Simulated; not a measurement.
# Fe2C2O6, a composed functional: a self-consistent calculation at fixed positions

Program: an electronic-structure code (development build), plane waves with its own PAW datasets. The cell matches entry 9015555 of the Crystallography Open Database, at 1.034 times its volume per atom.

## Input

Lengths are in Å, energies in eV and positions fractional. Keys for the starting density, mixing and convergence are left out.

```yaml
crystal:
  lattice:
    - [2.20813681, 1.27486402, 4.30806632]
    - [-2.20813681, 1.27486402, 4.30806632]
    - [0.0, -2.54973815, 4.30806632]
  atoms:
    - { symbol: Fe, position: [0.0, 0.0, 0.0] }
    - { symbol: Fe, position: [0.5, 0.5, 0.5] }
    - { symbol: C, position: [0.25, 0.25, 0.25] }
    - { symbol: C, position: [0.75, 0.75, 0.75] }
    - { symbol: O, position: [0.5384, 0.9616, 0.25] }
    - { symbol: O, position: [0.25, 0.5384, 0.9616] }
    - { symbol: O, position: [0.9616, 0.25, 0.5384] }
    - { symbol: O, position: [0.4616, 0.0384, 0.75] }
    - { symbol: O, position: [0.75, 0.4616, 0.0384] }
    - { symbol: O, position: [0.0384, 0.75, 0.4616] }
kpoints:
  mp_grid: { grid: [5, 5, 5], shift: [0.0, 0.0, 0.0] }
magnetization:
  spin_polarized: true
scf:
  occupations: { method: tetrahedron }
hamiltonian:
  pseudopotentials: { kind: paw }
  xc: { exchange: r2scan, correlation: pbe }
basis:
  ecutwfc: 500
```

## Result

- Free energy: -12882.5995 eV per cell, -1288.2600 eV per atom (its zero depends on the PAW datasets)
- Valence electrons: 76
- k-points at the start of the run: 19
- Spin: collinear, with every site's spin moment under 0.01 μB

Electrons near each atom are the smooth valence density's integral over a sphere (radii in Å: Fe 1.40, C 1.06, O 0.95). The spheres may overlap, only waves up to 11 Å⁻¹ are summed, and the values aren't ionic charges.

| Atom | Electrons |
|---|---|
| Fe 1 | 17.05 |
| Fe 2 | 17.05 |
| C 3 | 6.12 |
| C 4 | 6.12 |
| O 5 | 6.14 |
| O 6 | 6.14 |
| O 7 | 6.14 |
| O 8 | 6.14 |
| O 9 | 6.14 |
| O 10 | 6.14 |

Long-wave Fourier components of the smooth valence density, as its integral over the cell times exp(-iG·r), in electrons:

| h k l | d, Å | Re | Im |
|---|---|---|---|
| 0 1 1 | 3.291 | 14.7 | 0.00 |
| 1 0 1 | 3.291 | 14.7 | 0.00 |
| 1 1 0 | 3.291 | 14.7 | 0.00 |
| 1 1 2 | 2.468 | 27.4 | 0.00 |
| 1 2 1 | 2.468 | 27.4 | 0.00 |
| 2 1 1 | 2.468 | 27.4 | 0.00 |
| 0 1 -1 | 2.208 | 11.7 | 0.00 |
| 1 0 -1 | 2.208 | 11.7 | 0.00 |
| 1 -1 0 | 2.208 | 11.7 | 0.00 |
| 2 2 2 | 2.154 | -4.47 | 0.00 |
| 0 1 2 | 1.965 | -14.4 | 0.00 |
| 0 2 1 | 1.965 | 14.4 | 0.00 |
| 1 0 2 | 1.965 | 14.4 | 0.00 |
| 1 2 0 | 1.965 | -14.4 | 0.00 |

This state isn't known to be the ground state.
